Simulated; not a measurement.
# BiCa2NaO, a composed functional: a self-consistent calculation at fixed positions

Program: an electronic-structure code (development build), plane waves with its own PAW datasets. The cell is a crystal's, with a point defect. It was generated, and needn't be a real material.

## Input

Lengths are in Å, energies in eV and positions fractional. Keys for the starting density, mixing and convergence are left out.

```yaml
crystal:
  lattice:
    - [4.811735, 0.002484, -0.002241]
    - [0.002484, 4.80719, -0.00185]
    - [-0.002241, -0.00185, 4.806139]
  atoms:
    - { symbol: Bi, position: [0.505215, 0.503684, 0.46105] }
    - { symbol: Ca, position: [0.476818, 0.989614, 0.010568] }
    - { symbol: Ca, position: [0.007986, 0.448535, 0.000999] }
    - { symbol: Na, position: [0.043837, 0.009438, 0.524597] }
    - { symbol: O, position: [0.961706, 0.979912, 0.970375] }
kpoints:
  mp_grid: { grid: [4, 4, 4], shift: [0.5, 0.5, 0.5] }
magnetization:
  spin_polarized: false
scf:
  occupations: { method: fermi_dirac }
  lower_state_search: "off"
hamiltonian:
  pseudopotentials: { kind: paw }
  xc: { exchange: { b88: 0.63, rpw86: 0.37 }, correlation: lyp }
basis:
  ecutwfc: 420
```

## Result

- Free energy: -18164.5967 eV per cell, -3632.9193 eV per atom (its zero depends on the PAW datasets)
- Energy extrapolated to zero smearing: -18164.5967 eV per cell
- Valence electrons: 50
- k-points at the start of the run: 32
- Spin: not polarised

Electrons near each atom are the smooth valence density's integral over a sphere (radii in Å: Bi 1.40, Ca 1.40, Na 1.40, O 0.95). The spheres may overlap, only waves up to 11 Å⁻¹ are summed, and the values aren't ionic charges.

| Atom | Electrons |
|---|---|
| Bi 1 | 13.07 |
| Ca 2 | 8.52 |
| Ca 3 | 8.53 |
| Na 4 | 8.43 |
| O 5 | 5.64 |

Long-wave Fourier components of the smooth valence density, as its integral over the cell times exp(-iG·r), in electrons:

| h k l | d, Å | Re | Im |
|---|---|---|---|
| 1 0 0 | 4.812 | 1.35 | -1.88 |
| 0 1 0 | 4.807 | 2.05 | -1.41 |
| 0 0 1 | 4.806 | 1.67 | -1.16 |
| 1 1 0 | 3.403 | 8.25 | -3.96 |
| 1 0 -1 | 3.402 | 6.87 | -2.94 |
| 0 1 -1 | 3.400 | 7.00 | -4.56 |
| 1 -1 0 | 3.399 | 8.86 | 0.76 |
| 1 0 1 | 3.399 | 7.00 | 6.07 |
| 0 1 1 | 3.397 | 7.02 | 3.07 |
| 1 1 -1 | 2.779 | -19.0 | 1.16 |
| 1 1 1 | 2.776 | -19.3 | 1.83 |
| 1 -1 -1 | 2.775 | -19.1 | 3.01 |
| 1 -1 1 | 2.775 | -19.0 | 3.85 |
| 2 0 0 | 2.406 | 23.3 | -0.88 |

This state isn't known to be the ground state.
